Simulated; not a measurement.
# K2H8Ga2, a composed functional: a self-consistent calculation at fixed positions

Program: an electronic-structure code (development build), plane waves with its own PAW datasets. The cell is a known structure type with other elements put in, at an estimated volume. It was generated, and needn't be a real material.

## Input

Lengths are in Å, energies in eV and positions fractional. Keys for the starting density, mixing and convergence are left out.

```yaml
crystal:
  lattice:
    - [0.0, 5.535949, 0.0]
    - [5.535949, 0.0, 0.0]
    - [2.767974, 2.767974, -6.439787]
  atoms:
    - { symbol: K, position: [0.375, 0.125, 0.75] }
    - { symbol: K, position: [0.625, 0.875, 0.25] }
    - { symbol: H, position: [0.8952, 0.7999, 0.9182] }
    - { symbol: H, position: [0.2999, 0.1866, 0.4182] }
    - { symbol: H, position: [0.6866, 0.2819, 0.9182] }
    - { symbol: H, position: [0.7819, 0.3952, 0.4182] }
    - { symbol: H, position: [0.1048, 0.2001, 0.0818] }
    - { symbol: H, position: [0.7001, 0.8134, 0.5818] }
    - { symbol: H, position: [0.3134, 0.7181, 0.0818] }
    - { symbol: H, position: [0.2181, 0.6048, 0.5818] }
    - { symbol: Ga, position: [0.875, 0.625, 0.75] }
    - { symbol: Ga, position: [0.125, 0.375, 0.25] }
kpoints:
  mp_grid: { grid: [4, 4, 3], shift: [0.0, 0.0, 0.5] }
magnetization:
  spin_polarized: false
scf:
  occupations: { method: gaussian, width: 0.1307 }
  lower_state_search: "off"
hamiltonian:
  pseudopotentials: { kind: paw }
  xc:
    exchange: { pbe: { weight: 1.0, kappa: 1.171, mu: 0.2482 } }
    correlation: pbesol
basis:
  ecutwfc: 420
```

## Result

- Free energy: -10843.8201 eV per cell, -903.6517 eV per atom (its zero depends on the PAW datasets)
- Energy extrapolated to zero smearing: -10843.8201 eV per cell
- Valence electrons: 52
- k-points at the start of the run: 26
- Spin: not polarised

Electrons near each atom are the smooth valence density's integral over a sphere (radii in Å: K 1.40, H 0.66, Ga 1.40). The spheres may overlap, only waves up to 11 Å⁻¹ are summed, and the values aren't ionic charges.

| Atom | Electrons |
|---|---|
| K 1 | 7.85 |
| K 2 | 7.85 |
| H 3 | 0.62 |
| H 4 | 0.62 |
| H 5 | 0.62 |
| H 6 | 0.62 |
| H 7 | 0.62 |
| H 8 | 0.62 |
| H 9 | 0.62 |
| H 10 | 0.62 |
| Ga 11 | 11.78 |
| Ga 12 | 11.78 |

Long-wave Fourier components of the smooth valence density, as the integral over the cell of the density times exp(-iG·r), in electrons:

| h k l | d, Å | Re | Im |
|---|---|---|---|
| 0 1 1 | 5.086 | -6.41 | 0.00 |
| 1 0 1 | 5.086 | -6.41 | 0.00 |
| 0 1 0 | 5.086 | -6.41 | 0.00 |
| 1 0 0 | 5.086 | 6.41 | 0.00 |
| 0 1 2 | 3.393 | 7.56 | 0.00 |
| 1 0 2 | 3.393 | -7.56 | 0.00 |
| 0 1 -1 | 3.393 | 7.56 | 0.00 |
| 1 0 -1 | 3.393 | 7.56 | 0.00 |
| 1 1 2 | 3.345 | 29.9 | 0.00 |
| 1 1 0 | 3.345 | -29.9 | 0.00 |
| 1 -1 1 | 3.345 | 29.9 | 0.00 |
| 1 -1 -1 | 3.345 | -29.9 | 0.00 |
| 0 0 2 | 3.220 | -26.3 | 0.00 |
| 0 2 1 | 2.768 | 24.6 | 0.00 |

This state isn't known to be the ground state.
